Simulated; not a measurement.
# SrBi2O6, Hartree-Fock: a self-consistent calculation at fixed positions

Program: an electronic-structure code (development build), plane waves with its own PAW datasets. The cell matches entry 1544910 of the Crystallography Open Database, at 1.004 times its volume per atom.

## Input

Lengths are in Å, energies in eV and positions fractional. Keys for the starting density, mixing and convergence are left out.

```yaml
crystal:
  lattice:
    - [2.774017, 4.804739, 0.0]
    - [-2.774017, 4.804739, 0.0]
    - [0.0, 0.0, 5.347166]
  atoms:
    - { symbol: Sr, position: [0.0, 0.0, 0.0] }
    - { symbol: Bi, position: [0.33333, 0.33334, 0.5] }
    - { symbol: Bi, position: [0.66667, 0.66666, 0.5] }
    - { symbol: O, position: [0.6278, 0.3722, 0.2764] }
    - { symbol: O, position: [0.0, 0.6278, 0.2764] }
    - { symbol: O, position: [0.3722, 0.0, 0.2764] }
    - { symbol: O, position: [0.0, 0.3722, 0.7236] }
    - { symbol: O, position: [0.3722, 0.6278, 0.7236] }
    - { symbol: O, position: [0.6278, 0.0, 0.7236] }
kpoints:
  mp_grid: { grid: [2, 2, 2], shift: [0, 0, 0] }
magnetization:
  spin_polarized: false
scf:
  occupations: { method: fermi_dirac, width: 0.0285 }
hamiltonian:
  pseudopotentials: { kind: paw }
  xc: hf
basis:
  ecutwfc: 420
```

## Result

The hybrid ran on the mesh above. Its free energy and density were then corrected to a 4×4×4 mesh, by adding the change that a PBE run showed between the two meshes.

- Free energy: -31374.7443 eV per cell, -3486.0827 eV per atom (its zero depends on the PAW datasets)
- Valence electrons: 76
- k-points at the start of the run: 4
- Spin: not polarised

Electrons near each atom are the smooth valence density's integral over a sphere (radii in Å: Sr 1.40, Bi 1.40, O 0.95). The spheres may overlap, only waves up to 11 Å⁻¹ are summed, and the values aren't ionic charges.

| Atom | Electrons |
|---|---|
| Sr 1 | 7.96 |
| Bi 2 | 12.87 |
| Bi 3 | 12.87 |
| O 4 | 5.77 |
| O 5 | 5.77 |
| O 6 | 5.77 |
| O 7 | 5.77 |
| O 8 | 5.77 |
| O 9 | 5.77 |

Long-wave Fourier components of the smooth valence density, as its integral over the cell times exp(-iG·r), in electrons:

| h k l | d, Å | Re | Im |
|---|---|---|---|
| 0 0 1 | 5.347 | -21.1 | 0.00 |
| 0 1 0 | 4.805 | -8.27 | 0.00 |
| 1 0 0 | 4.805 | -8.27 | 0.00 |
| 1 1 0 | 4.805 | -8.27 | 0.00 |
| 0 1 1 | 3.574 | 15.1 | 0.00 |
| 0 1 -1 | 3.574 | 15.1 | 0.00 |
| 1 0 1 | 3.574 | 15.1 | 0.00 |
| 1 0 -1 | 3.574 | 15.1 | 0.00 |
| 1 1 1 | 3.574 | 15.1 | 0.00 |
| 1 1 -1 | 3.574 | 15.1 | 0.00 |
| 1 2 0 | 2.774 | 6.02 | 0.00 |
| 1 -1 0 | 2.774 | 6.02 | 0.00 |
| 2 1 0 | 2.774 | 6.02 | 0.00 |
| 0 0 2 | 2.674 | -6.02 | 0.00 |

This state isn't known to be the ground state.
